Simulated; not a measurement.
# Pt2Ge4O4Pb2Ag4, a composed functional: a self-consistent calculation at fixed positions

Program: an electronic-structure code (development build), plane waves with its own PAW datasets. The cell is a stack of two films. It was generated, and needn't be a real material.

## Input

Lengths are in Å, energies in eV and positions fractional. Keys for the starting density, mixing and convergence are left out.

```yaml
crystal:
  lattice:
    - [6.265253, -0.024586, 0.067037]
    - [-0.008444, 6.327396, 0.085725]
    - [0.084227, 0.10514, 8.129784]
  atoms:
    - { symbol: Pt, position: [0.44094, 0.749799, 0.185822] }
    - { symbol: Pt, position: [0.944872, 0.269855, 0.190819] }
    - { symbol: Ge, position: [0.056228, 0.852982, 0.239801] }
    - { symbol: Ge, position: [0.817553, 0.585863, 0.107743] }
    - { symbol: Ge, position: [0.561308, 0.097764, 0.131511] }
    - { symbol: Ge, position: [0.335794, 0.379249, 0.184312] }
    - { symbol: O, position: [0.059177, 0.879637, 0.758746] }
    - { symbol: O, position: [0.529324, 0.396197, 0.64962] }
    - { symbol: O, position: [0.446114, 0.751961, 0.88082] }
    - { symbol: O, position: [0.395441, 0.799511, 0.484567] }
    - { symbol: Pb, position: [0.217266, 0.575303, 0.701379] }
    - { symbol: Pb, position: [0.672604, 0.569126, 0.436858] }
    - { symbol: Ag, position: [0.695313, 0.807666, 0.844184] }
    - { symbol: Ag, position: [0.436164, 0.067045, 0.558263] }
    - { symbol: Ag, position: [0.952646, 0.095698, 0.561538] }
    - { symbol: Ag, position: [0.731149, 0.364071, 0.843069] }
kpoints:
  mp_grid: { grid: [3, 3, 3], shift: [0.0, 0.5, 0.5] }
magnetization:
  spin_polarized: false
scf:
  occupations: { method: fermi_dirac }
  lower_state_search: "off"
hamiltonian:
  pseudopotentials: { kind: paw }
  xc: { exchange: { b88: 0.84, slater: 0.16 }, correlation: lda }
basis:
  ecutwfc: 420
```

## Result

- Free energy: -99211.3118 eV per cell, -6200.7070 eV per atom (its zero depends on the PAW datasets)
- Energy extrapolated to zero smearing: -99211.1954 eV per cell
- Valence electrons: 220
- k-points at the start of the run: 14
- Spin: not polarised

Electrons near each atom are the smooth valence density's integral over a sphere (radii in Å: Pt 1.40, Ge 1.40, O 0.95, Pb 1.40, Ag 1.40). The spheres may overlap, only waves up to 11 Å⁻¹ are summed, and the values aren't ionic charges.

| Atom | Electrons |
|---|---|
| Pt 1 | 17.14 |
| Pt 2 | 17.07 |
| Ge 3 | 12.74 |
| Ge 4 | 13.28 |
| Ge 5 | 13.06 |
| Ge 6 | 13.05 |
| O 7 | 5.51 |
| O 8 | 5.66 |
| O 9 | 5.88 |
| O 10 | 5.68 |
| Pb 11 | 11.97 |
| Pb 12 | 12.08 |
| Ag 13 | 19.02 |
| Ag 14 | 18.34 |
| Ag 15 | 17.93 |
| Ag 16 | 18.11 |

Long-wave Fourier components of the smooth valence density, as its integral over the cell times exp(-iG·r), in electrons:

| h k l | d, Å | Re | Im |
|---|---|---|---|
| 0 0 1 | 8.126 | 4.50 | -10.1 |
| 0 1 0 | 6.326 | 0.84 | 8.84 |
| 1 0 0 | 6.264 | -21.2 | 24.5 |
| 0 1 1 | 5.057 | -24.0 | 12.6 |
| 1 0 1 | 5.013 | -15.5 | 16.8 |
| 0 1 -1 | 4.928 | -17.6 | 6.49 |
| 1 0 -1 | 4.911 | 10.9 | 25.8 |
| 1 -1 0 | 4.464 | -5.20 | 4.07 |
| 1 1 0 | 4.439 | 12.7 | -25.3 |
| 0 0 2 | 4.063 | -28.6 | -40.2 |
| 1 1 1 | 3.952 | -23.1 | 7.18 |
| 1 -1 -1 | 3.918 | -10.7 | 2.81 |
| 1 -1 1 | 3.906 | -5.99 | 4.55 |
| 1 1 -1 | 3.841 | -3.68 | -3.74 |

This state isn't known to be the ground state.
